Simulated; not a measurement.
# Br6Cr2Cs2, a composed functional: a self-consistent calculation at fixed positions

Program: an electronic-structure code (development build), plane waves with its own PAW datasets. The cell is a slab in vacuum. It was generated, and needn't be a real material.

## Input

Lengths are in Å, energies in eV and positions fractional. Keys for the starting density, mixing and convergence are left out.

```yaml
crystal:
  lattice:
    - [6.320361, 0.0, 0.0]
    - [-0.000827, 12.799205, 0.0]
    - [0.0, 0.0, 13.117852]
  atoms:
    - { symbol: Br, position: [0.277133, 0.300318, 0.085903] }
    - { symbol: Br, position: [0.765745, 0.461669, 0.087512] }
    - { symbol: Br, position: [0.265417, 0.534072, 0.204524] }
    - { symbol: Br, position: [0.779381, 0.966541, 0.07425] }
    - { symbol: Br, position: [0.259076, 0.798696, 0.071385] }
    - { symbol: Br, position: [0.787367, 0.214764, 0.220956] }
    - { symbol: Cr, position: [0.99568, 0.375353, 0.206524] }
    - { symbol: Cr, position: [0.489991, 0.392702, 0.203351] }
    - { symbol: Cs, position: [0.767271, 0.705031, 0.214447] }
    - { symbol: Cs, position: [0.255851, 0.05297, 0.214838] }
kpoints:
  mp_grid: { grid: [3, 2, 1], shift: [0.5, 0.5, 0.0] }
magnetization:
  spin_polarized: false
scf:
  occupations: { method: fermi_dirac, width: 0.0666 }
  lower_state_search: "off"
hamiltonian:
  pseudopotentials: { kind: paw }
  xc: { exchange: { rpbe: 0.79, rpw86: 0.21 }, correlation: pbe }
basis:
  ecutwfc: 420
```

## Result

- Free energy: -34928.4705 eV per cell, -3492.8471 eV per atom (its zero depends on the PAW datasets)
- Energy extrapolated to zero smearing: -34928.3058 eV per cell
- Valence electrons: 88
- k-points at the start of the run: 3
- Spin: not polarised

Electrons near each atom are the smooth valence density's integral over a sphere (radii in Å: Br 1.40, Cr 1.40, Cs 1.40). The spheres may overlap, only waves up to 11 Å⁻¹ are summed, and the values aren't ionic charges.

| Atom | Electrons |
|---|---|
| Br 1 | 6.12 |
| Br 2 | 6.13 |
| Br 3 | 6.15 |
| Br 4 | 5.98 |
| Br 5 | 5.99 |
| Br 6 | 6.07 |
| Cr 7 | 13.12 |
| Cr 8 | 13.26 |
| Cs 9 | 6.68 |
| Cs 10 | 6.68 |

Long-wave Fourier components of the smooth valence density, as its integral over the cell times exp(-iG·r), in electrons:

| h k l | d, Å | Re | Im |
|---|---|---|---|
| 0 0 1 | 13.118 | 38.4 | -68.1 |
| 0 1 0 | 12.799 | -19.5 | -17.9 |
| 0 1 1 | 9.161 | -22.8 | 15.0 |
| 0 1 -1 | 9.161 | 12.4 | -23.1 |
| 0 0 2 | 6.559 | -31.3 | -44.6 |
| 0 2 0 | 6.400 | 3.45 | 24.1 |
| 1 0 0 | 6.320 | 1.65 | -0.62 |
| 0 1 2 | 5.837 | 7.34 | 26.3 |
| 0 1 -2 | 5.837 | 25.0 | 4.33 |
| 0 2 1 | 5.752 | 19.0 | 11.4 |
| 0 2 -1 | 5.752 | -15.0 | 16.9 |
| 1 0 1 | 5.694 | -0.04 | -2.24 |
| 1 0 -1 | 5.694 | 0.55 | 0.61 |
| 1 -1 0 | 5.667 | 3.26 | 0.49 |

This state isn't known to be the ground state.
